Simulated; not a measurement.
# V4Te4Se4Ga, a composed functional: a self-consistent calculation at fixed positions

Program: an electronic-structure code (development build), plane waves with its own PAW datasets. The cell is a known structure type with other elements put in, then strained and with its atoms displaced. It was generated, and needn't be a real material.

## Input

Lengths are in Å, energies in eV and positions fractional. Keys for the starting density, mixing and convergence are left out.

```yaml
crystal:
  lattice:
    - [0.046397, 5.421885, 5.484143]
    - [5.494726, 0.004045, 5.526495]
    - [5.561408, 5.53092, -0.062638]
  atoms:
    - { symbol: V, position: [0.576137, 0.596878, 0.605551] }
    - { symbol: V, position: [0.203644, 0.595371, 0.600667] }
    - { symbol: V, position: [0.620547, 0.56871, 0.212037] }
    - { symbol: V, position: [0.604741, 0.207982, 0.608158] }
    - { symbol: Te, position: [0.873623, 0.852174, 0.865042] }
    - { symbol: Te, position: [0.395271, 0.8622, 0.878312] }
    - { symbol: Te, position: [0.856895, 0.864456, 0.422546] }
    - { symbol: Te, position: [0.867627, 0.394918, 0.8734] }
    - { symbol: Se, position: [0.366375, 0.357008, 0.38115] }
    - { symbol: Se, position: [0.88958, 0.383317, 0.365297] }
    - { symbol: Se, position: [0.347589, 0.364903, 0.918409] }
    - { symbol: Se, position: [0.363963, 0.893538, 0.377139] }
    - { symbol: Ga, position: [0.9954, 0.998587, 0.996024] }
kpoints:
  mp_grid: { grid: [3, 3, 3], shift: [0.5, 0.5, 0.5] }
magnetization:
  spin_polarized: false
scf:
  occupations: { method: fermi_dirac }
  lower_state_search: "off"
hamiltonian:
  pseudopotentials: { kind: paw }
  xc: { exchange: r2scan, correlation: pbe }
basis:
  ecutwfc: 500
```

## Result

- Free energy: -65351.1867 eV per cell, -5027.0144 eV per atom (its zero depends on the PAW datasets)
- Energy extrapolated to zero smearing: -65351.0179 eV per cell
- Valence electrons: 193
- k-points at the start of the run: 14
- Spin: not polarised

Electrons near each atom are the smooth valence density's integral over a sphere (radii in Å: V 1.40, Te 1.40, Se 1.40, Ga 1.40). The spheres may overlap, only waves up to 11 Å⁻¹ are summed, and the values aren't ionic charges.

| Atom | Electrons |
|---|---|
| V 1 | 11.88 |
| V 2 | 11.88 |
| V 3 | 11.89 |
| V 4 | 11.84 |
| Te 5 | 14.16 |
| Te 6 | 14.13 |
| Te 7 | 14.09 |
| Te 8 | 14.16 |
| Se 9 | 14.98 |
| Se 10 | 15.10 |
| Se 11 | 14.95 |
| Se 12 | 14.99 |
| Ga 13 | 12.16 |

Long-wave Fourier components of the smooth valence density, as its integral over the cell times exp(-iG·r), in electrons:

| h k l | d, Å | Re | Im |
|---|---|---|---|
| 0 0 1 | 6.449 | -14.2 | 10.0 |
| 1 1 1 | 6.352 | -17.2 | -7.58 |
| 0 1 0 | 6.345 | -17.2 | 7.58 |
| 1 0 0 | 6.280 | -12.3 | 7.71 |
| 1 1 0 | 5.536 | 13.9 | 0.41 |
| 0 1 1 | 5.504 | 10.9 | 0.84 |
| 1 0 1 | 5.473 | 18.8 | 0.11 |
| 0 1 -1 | 3.929 | 17.0 | -4.07 |
| 1 1 2 | 3.921 | 16.7 | 0.31 |
| 1 0 -1 | 3.910 | 15.7 | -2.25 |
| 1 2 1 | 3.897 | 17.1 | -1.36 |
| 2 1 1 | 3.856 | 16.3 | -2.71 |
| 1 -1 0 | 3.842 | 14.0 | -3.17 |
| 1 1 -1 | 3.360 | 18.7 | -11.7 |

This state isn't known to be the ground state.
